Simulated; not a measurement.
# O2Sb4Ba4Ag4, a composed functional: a self-consistent calculation at fixed positions

Program: an electronic-structure code (development build), plane waves with its own PAW datasets. The cell is a known structure type with other elements put in, at an estimated volume, with no exact symmetry. It was generated, and needn't be a real material.

## Input

Lengths are in Å, energies in eV and positions fractional. Keys for the starting density, mixing and convergence are left out.

```yaml
crystal:
  lattice:
    - [5.02975054, 0.1148731, 0.14617957]
    - [-2.41539162, 4.05339627, -0.10463533]
    - [0.62196223, -0.1549819, 20.12312188]
  atoms:
    - { symbol: O, position: [0.371016, 0.684374, 0.746386] }
    - { symbol: O, position: [0.652765, 0.327977, 0.242699] }
    - { symbol: Sb, position: [0.310535, 0.674934, 0.385908] }
    - { symbol: Sb, position: [0.693951, 0.353254, 0.878664] }
    - { symbol: Sb, position: [0.315135, 0.62907, 0.109343] }
    - { symbol: Sb, position: [0.642072, 0.348124, 0.612191] }
    - { symbol: Ba, position: [0.993958, 0.939029, 0.240098] }
    - { symbol: Ba, position: [0.971456, 0.93344, 0.76064] }
    - { symbol: Ba, position: [0.956316, 0.000731, 0.003884] }
    - { symbol: Ba, position: [0.990662, 0.926043, 0.5145] }
    - { symbol: Ag, position: [0.360972, 0.692815, 0.641757] }
    - { symbol: Ag, position: [0.660637, 0.345287, 0.147896] }
    - { symbol: Ag, position: [0.375872, 0.734347, 0.846573] }
    - { symbol: Ag, position: [0.612479, 0.281393, 0.35488] }
kpoints:
  mp_grid: { grid: [4, 5, 1], shift: [0.5, 0.5, 0.5] }
magnetization:
  spin_polarized: false
scf:
  occupations: { method: fermi_dirac }
  lower_state_search: "off"
hamiltonian:
  pseudopotentials: { kind: paw }
  xc: { exchange: { slater: 0.29, pbe: 0.71 }, correlation: pbesol }
basis:
  ecutwfc: 420
```

## Result

- Free energy: -80619.6769 eV per cell, -5758.5484 eV per atom (its zero depends on the PAW datasets)
- Energy extrapolated to zero smearing: -80619.5018 eV per cell
- Valence electrons: 188
- k-points at the start of the run: 10
- Spin: not polarised

Electrons near each atom are the smooth valence density's integral over a sphere (radii in Å: O 0.95, Sb 1.40, Ba 1.40, Ag 1.40). The spheres may overlap, only waves up to 11 Å⁻¹ are summed, and the values aren't ionic charges.

| Atom | Electrons |
|---|---|
| O 1 | 5.58 |
| O 2 | 5.61 |
| Sb 3 | 13.08 |
| Sb 4 | 13.13 |
| Sb 5 | 13.12 |
| Sb 6 | 13.17 |
| Ba 7 | 7.37 |
| Ba 8 | 7.37 |
| Ba 9 | 7.33 |
| Ba 10 | 7.36 |
| Ag 11 | 18.12 |
| Ag 12 | 18.30 |
| Ag 13 | 18.22 |
| Ag 14 | 18.04 |

Long-wave Fourier components of the smooth valence density, as its integral over the cell times exp(-iG·r), in electrons:

| h k l | d, Å | Re | Im |
|---|---|---|---|
| 0 0 1 | 20.094 | -0.23 | 1.48 |
| 0 0 2 | 10.047 | -24.1 | -3.05 |
| 0 0 3 | 6.698 | -5.63 | -0.66 |
| 0 0 4 | 5.024 | -65.6 | -8.71 |
| 1 0 0 | 4.376 | -45.1 | 2.58 |
| 1 0 1 | 4.315 | 22.1 | 2.47 |
| 1 0 -1 | 4.238 | -12.2 | 8.14 |
| 1 -1 0 | 4.194 | -35.1 | -7.32 |
| 1 -1 1 | 4.155 | -24.8 | 3.64 |
| 0 1 0 | 4.107 | -28.6 | 8.64 |
| 1 0 2 | 4.078 | 14.4 | -2.80 |
| 1 -1 -1 | 4.058 | 26.9 | 4.88 |
| 0 1 -1 | 4.038 | 29.4 | -5.56 |
| 0 0 5 | 4.019 | 12.1 | -0.93 |

This state isn't known to be the ground state.
